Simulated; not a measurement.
# N2Mn4O8, r2SCAN: a self-consistent calculation at fixed positions

Program: an electronic-structure code (development build), plane waves with its own PAW datasets. The cell is a known structure type with other elements put in, at an estimated volume. It was generated, and needn't be a real material.

## Input

Lengths are in Å, energies in eV and positions fractional. Keys for the starting density, mixing and convergence are left out.

```yaml
crystal:
  lattice:
    - [0.0, 5.504903, 0.0]
    - [5.504903, 0.0, 0.0]
    - [2.752452, 2.752452, -4.46198]
  atoms:
    - { symbol: "N", position: [0.0, 0.0, 0.0] }
    - { symbol: "N", position: [0.75, 0.25, 0.5] }
    - { symbol: Mn, position: [0.875, 0.625, 0.75] }
    - { symbol: Mn, position: [0.375, 0.625, 0.25] }
    - { symbol: Mn, position: [0.375, 0.625, 0.75] }
    - { symbol: Mn, position: [0.375, 0.125, 0.25] }
    - { symbol: O, position: [0.624, 0.377, 0.246] }
    - { symbol: O, position: [0.127, 0.38, 0.746] }
    - { symbol: O, position: [0.13, 0.377, 0.246] }
    - { symbol: O, position: [0.127, 0.874, 0.746] }
    - { symbol: O, position: [0.126, 0.873, 0.254] }
    - { symbol: O, position: [0.623, 0.376, 0.754] }
    - { symbol: O, position: [0.62, 0.873, 0.254] }
    - { symbol: O, position: [0.623, 0.87, 0.754] }
kpoints:
  mp_grid: { grid: [4, 4, 4], shift: [0.0, 0.0, 0.0] }
magnetization:
  spin_polarized: false
scf:
  occupations: { method: fermi_dirac }
  lower_state_search: "off"
hamiltonian:
  pseudopotentials: { kind: paw }
  xc: r2scan
basis:
  ecutwfc: 500
```

## Result

- Free energy: -20914.7144 eV per cell, -1493.9082 eV per atom (its zero depends on the PAW datasets)
- Energy extrapolated to zero smearing: -20914.4346 eV per cell
- Valence electrons: 118
- k-points at the start of the run: 13
- Spin: not polarised

Electrons near each atom are the smooth valence density's integral over a sphere (radii in Å: N 1.02, Mn 1.40, O 0.95). The spheres may overlap, only waves up to 11 Å⁻¹ are summed, and the values aren't ionic charges.

| Atom | Electrons |
|---|---|
| N 1 | 4.30 |
| N 2 | 4.30 |
| Mn 3 | 15.23 |
| Mn 4 | 15.23 |
| Mn 5 | 15.23 |
| Mn 6 | 15.23 |
| O 7 | 5.63 |
| O 8 | 5.63 |
| O 9 | 5.63 |
| O 10 | 5.63 |
| O 11 | 5.63 |
| O 12 | 5.63 |
| O 13 | 5.63 |
| O 14 | 5.63 |

Long-wave Fourier components of the smooth valence density, as its integral over the cell times exp(-iG·r), in electrons:

| h k l | d, Å | Re | Im |
|---|---|---|---|
| 0 1 0 | 4.685 | -14.2 | 14.2 |
| 0 1 1 | 4.685 | -14.2 | -14.2 |
| 1 0 0 | 4.685 | -14.2 | -14.2 |
| 1 0 1 | 4.685 | -14.2 | 14.2 |
| 1 1 0 | 2.933 | 5.94 | 0.00 |
| 1 1 2 | 2.933 | 5.94 | 0.00 |
| 1 -1 1 | 2.933 | 5.94 | 0.00 |
| 1 -1 -1 | 2.933 | 5.94 | 0.00 |
| 0 2 1 | 2.752 | 5.58 | 0.00 |
| 2 0 1 | 2.752 | 5.58 | 0.00 |
| 0 1 2 | 2.617 | 15.8 | -15.8 |
| 1 0 2 | 2.617 | 15.8 | 15.8 |
| 0 1 -1 | 2.617 | 15.8 | 15.8 |
| 1 0 -1 | 2.617 | 15.8 | -15.8 |

This state isn't known to be the ground state.
